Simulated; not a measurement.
# O6WBa2Ni, a composed functional: a self-consistent calculation at fixed positions

Program: an electronic-structure code (development build), plane waves with its own PAW datasets. The cell matches entry 1537303 of the Crystallography Open Database, at 1.012 times its volume per atom.

## Input

Lengths are in Å, energies in eV and positions fractional. Keys for the starting density, mixing and convergence are left out.

```yaml
crystal:
  lattice:
    - [0.0, 4.04838335, 4.04838335]
    - [4.04838335, 0.0, 4.04838335]
    - [4.04838335, 4.04838335, 0.0]
  atoms:
    - { symbol: O, position: [0.77, 0.23, 0.23] }
    - { symbol: O, position: [0.23, 0.77, 0.23] }
    - { symbol: O, position: [0.23, 0.77, 0.77] }
    - { symbol: O, position: [0.77, 0.23, 0.77] }
    - { symbol: O, position: [0.23, 0.23, 0.77] }
    - { symbol: O, position: [0.77, 0.77, 0.23] }
    - { symbol: W, position: [0.0, 0.0, 0.0] }
    - { symbol: Ba, position: [0.25, 0.25, 0.25] }
    - { symbol: Ba, position: [0.75, 0.75, 0.75] }
    - { symbol: Ni, position: [0.5, 0.5, 0.5] }
kpoints:
  mp_grid: { grid: [4, 4, 4], shift: [0.0, 0.0, 0.0] }
magnetization:
  spin_polarized: false
scf:
  occupations: { method: fermi_dirac, width: 0.059 }
  lower_state_search: "off"
hamiltonian:
  pseudopotentials: { kind: paw }
  xc: { exchange: { slater: 0.64, pbe: 0.36 }, correlation: lda }
basis:
  ecutwfc: 420
```

## Result

- Free energy: -31170.5186 eV per cell, -3117.0519 eV per atom (its zero depends on the PAW datasets)
- Energy extrapolated to zero smearing: -31170.4720 eV per cell
- Valence electrons: 88
- k-points at the start of the run: 8
- Spin: not polarised

Electrons near each atom are the smooth valence density's integral over a sphere (radii in Å: O 0.95, W 1.40, Ba 1.40, Ni 1.38). The spheres may overlap, only waves up to 11 Å⁻¹ are summed, and the values aren't ionic charges.

| Atom | Electrons |
|---|---|
| O 1 | 5.76 |
| O 2 | 5.76 |
| O 3 | 5.76 |
| O 4 | 5.76 |
| O 5 | 5.76 |
| O 6 | 5.76 |
| W 7 | 14.24 |
| Ba 8 | 7.42 |
| Ba 9 | 7.42 |
| Ni 10 | 17.28 |

Long-wave Fourier components of the smooth valence density, as its integral over the cell times exp(-iG·r), in electrons:

| h k l | d, Å | Re | Im |
|---|---|---|---|
| 0 0 1 | 4.675 | -1.46 | 0.00 |
| 0 1 0 | 4.675 | -1.46 | 0.00 |
| 1 0 0 | 4.675 | -1.46 | 0.00 |
| 1 1 1 | 4.675 | -1.46 | 0.00 |
| 0 1 1 | 4.048 | 24.5 | 0.00 |
| 1 0 1 | 4.048 | 24.5 | 0.00 |
| 1 1 0 | 4.048 | 24.5 | 0.00 |
| 0 1 -1 | 2.863 | 18.0 | 0.00 |
| 1 0 -1 | 2.863 | 18.0 | 0.00 |
| 1 1 2 | 2.863 | 18.0 | 0.00 |
| 1 2 1 | 2.863 | 18.0 | 0.00 |
| 1 -1 0 | 2.863 | 18.0 | 0.00 |
| 2 1 1 | 2.863 | 18.0 | 0.00 |
| 0 1 2 | 2.441 | -7.53 | 0.00 |

This state isn't known to be the ground state.
